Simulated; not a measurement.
# I, B3LYP: a self-consistent calculation at fixed positions

Program: an electronic-structure code (development build), plane waves with its own PAW datasets. The system is an isolated atom, molecule or cluster in a periodic box.

## Input

Lengths are in Å, energies in eV and positions fractional. Keys for the starting density, mixing and convergence are left out.

```yaml
crystal:
  lattice:
    - [11.508059, 0.0, 0.0]
    - [0.0, 10.955323, 0.0]
    - [0.0, 0.0, 11.298372]
  atoms:
    - { symbol: I, position: [0.5, 0.5, 0.5], spin: 1.0 }
kpoints:
  mp_grid: { grid: [1, 1, 1], shift: [0, 0, 0] }
magnetization:
  spin_polarized: true
scf:
  occupations: { method: gaussian, width: 0.0947 }
hamiltonian:
  pseudopotentials: { kind: paw }
  xc: b3lyp
basis:
  ecutwfc: 420
```

## Result

- Free energy: -7527.3912 eV per cell, -7527.3912 eV per atom (its zero depends on the PAW datasets)
- Energy extrapolated to zero smearing: -7527.3912 eV per cell
- Valence electrons: 17
- k-points at the start of the run: 1
- Spin: collinear
- Total spin moment of the cell: about 1.0 μB

Electrons near each atom are the smooth valence density's integral over a sphere (radii in Å: I 1.40). The spheres may overlap, only waves up to 11 Å⁻¹ are summed, and the values aren't ionic charges. The spin moments are the program's own, from other spheres that don't overlap.

| Atom | Electrons | Spin moment, μB |
|---|---|---|
| I 1 | 14.88 | 1.00 |

Long-wave Fourier components of the smooth valence density, as its integral over the cell times exp(-iG·r), in electrons:

| h k l | d, Å | Re | Im |
|---|---|---|---|
| 1 0 0 | 11.508 | -16.3 | 0.00 |
| 0 0 1 | 11.298 | -16.3 | 0.00 |
| 0 1 0 | 10.955 | -16.2 | 0.00 |
| 1 0 1 | 8.062 | 15.6 | 0.00 |
| 1 0 -1 | 8.062 | 15.6 | 0.00 |
| 1 1 0 | 7.935 | 15.6 | 0.00 |
| 1 -1 0 | 7.935 | 15.5 | 0.00 |
| 0 1 1 | 7.865 | 15.5 | 0.00 |
| 0 1 -1 | 7.865 | 15.5 | 0.00 |
| 1 1 1 | 6.493 | -14.9 | 0.00 |
| 1 1 -1 | 6.493 | -14.9 | 0.00 |
| 1 -1 1 | 6.493 | -14.9 | 0.00 |
| 1 -1 -1 | 6.493 | -14.9 | 0.00 |
| 2 0 0 | 5.754 | 14.4 | 0.00 |

This state isn't known to be the ground state.
